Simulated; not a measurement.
# Rb2Al2Si2O8, r2SCAN: a self-consistent calculation at fixed positions

Program: an electronic-structure code (development build), plane waves with its own PAW datasets. The cell is a known structure type with other elements put in, then strained and with its atoms displaced. It was generated, and needn't be a real material.

## Input

Lengths are in Å, energies in eV and positions fractional. Keys for the starting density, mixing and convergence are left out.

```yaml
crystal:
  lattice:
    - [5.359463, -0.002005, -0.021986]
    - [-2.681467, 4.66476, 0.021699]
    - [-0.037032, 0.020822, 9.064707]
  atoms:
    - { symbol: Rb, position: [0.000855, 0.99871, 0.237252] }
    - { symbol: Rb, position: [0.012062, 0.014741, 0.757872] }
    - { symbol: Al, position: [0.342167, 0.670175, 0.045807] }
    - { symbol: Al, position: [0.655888, 0.342846, 0.555575] }
    - { symbol: Si, position: [0.319372, 0.658191, 0.423124] }
    - { symbol: Si, position: [0.657492, 0.327789, 0.930955] }
    - { symbol: O, position: [0.375253, 0.989733, 0.496672] }
    - { symbol: O, position: [0.415664, 0.409433, 0.989276] }
    - { symbol: O, position: [0.011996, 0.37553, 0.49394] }
    - { symbol: O, position: [0.632695, 0.028804, 0.993902] }
    - { symbol: O, position: [0.613506, 0.615918, 0.478482] }
    - { symbol: O, position: [0.017434, 0.617217, 0.989673] }
    - { symbol: O, position: [0.337863, 0.659245, 0.249609] }
    - { symbol: O, position: [0.652683, 0.329608, 0.75057] }
kpoints:
  mp_grid: { grid: [4, 4, 2], shift: [0.0, 0.5, 0.0] }
magnetization:
  spin_polarized: false
scf:
  occupations: { method: fermi_dirac }
  lower_state_search: "off"
hamiltonian:
  pseudopotentials: { kind: paw }
  xc: r2scan
basis:
  ecutwfc: 500
```

## Result

- Free energy: -13483.1378 eV per cell, -963.0813 eV per atom (its zero depends on the PAW datasets)
- Energy extrapolated to zero smearing: -13483.1378 eV per cell
- Valence electrons: 80
- k-points at the start of the run: 16
- Spin: not polarised

Electrons near each atom are the smooth valence density's integral over a sphere (radii in Å: Rb 1.40, Al 1.40, Si 1.40, O 0.95). The spheres may overlap, only waves up to 11 Å⁻¹ are summed, and the values aren't ionic charges.

| Atom | Electrons |
|---|---|
| Rb 1 | 7.47 |
| Rb 2 | 7.47 |
| Al 3 | 4.24 |
| Al 4 | 3.82 |
| Si 5 | 5.99 |
| Si 6 | 6.24 |
| O 7 | 5.79 |
| O 8 | 5.92 |
| O 9 | 5.79 |
| O 10 | 5.88 |
| O 11 | 5.84 |
| O 12 | 5.83 |
| O 13 | 5.93 |
| O 14 | 5.92 |

Long-wave Fourier components of the smooth valence density, as its integral over the cell times exp(-iG·r), in electrons:

| h k l | d, Å | Re | Im |
|---|---|---|---|
| 0 0 1 | 9.064 | 1.13 | -0.15 |
| 0 1 0 | 4.664 | -2.31 | -0.85 |
| 1 -1 0 | 4.648 | -1.03 | 0.45 |
| 1 0 0 | 4.645 | -2.42 | -0.87 |
| 0 0 2 | 4.532 | 13.8 | 5.26 |
| 0 1 1 | 4.155 | 12.0 | -0.76 |
| 1 -1 -1 | 4.152 | -11.9 | -1.02 |
| 1 0 -1 | 4.142 | 10.1 | 2.43 |
| 0 1 -1 | 4.139 | -11.9 | -1.91 |
| 1 0 1 | 4.126 | -9.74 | 2.32 |
| 1 -1 1 | 4.120 | 11.1 | -2.14 |
| 1 -1 -2 | 3.260 | -10.9 | 0.44 |
| 0 1 2 | 3.258 | -10.7 | -2.16 |
| 1 0 -2 | 3.252 | -9.13 | 2.10 |

This state isn't known to be the ground state.
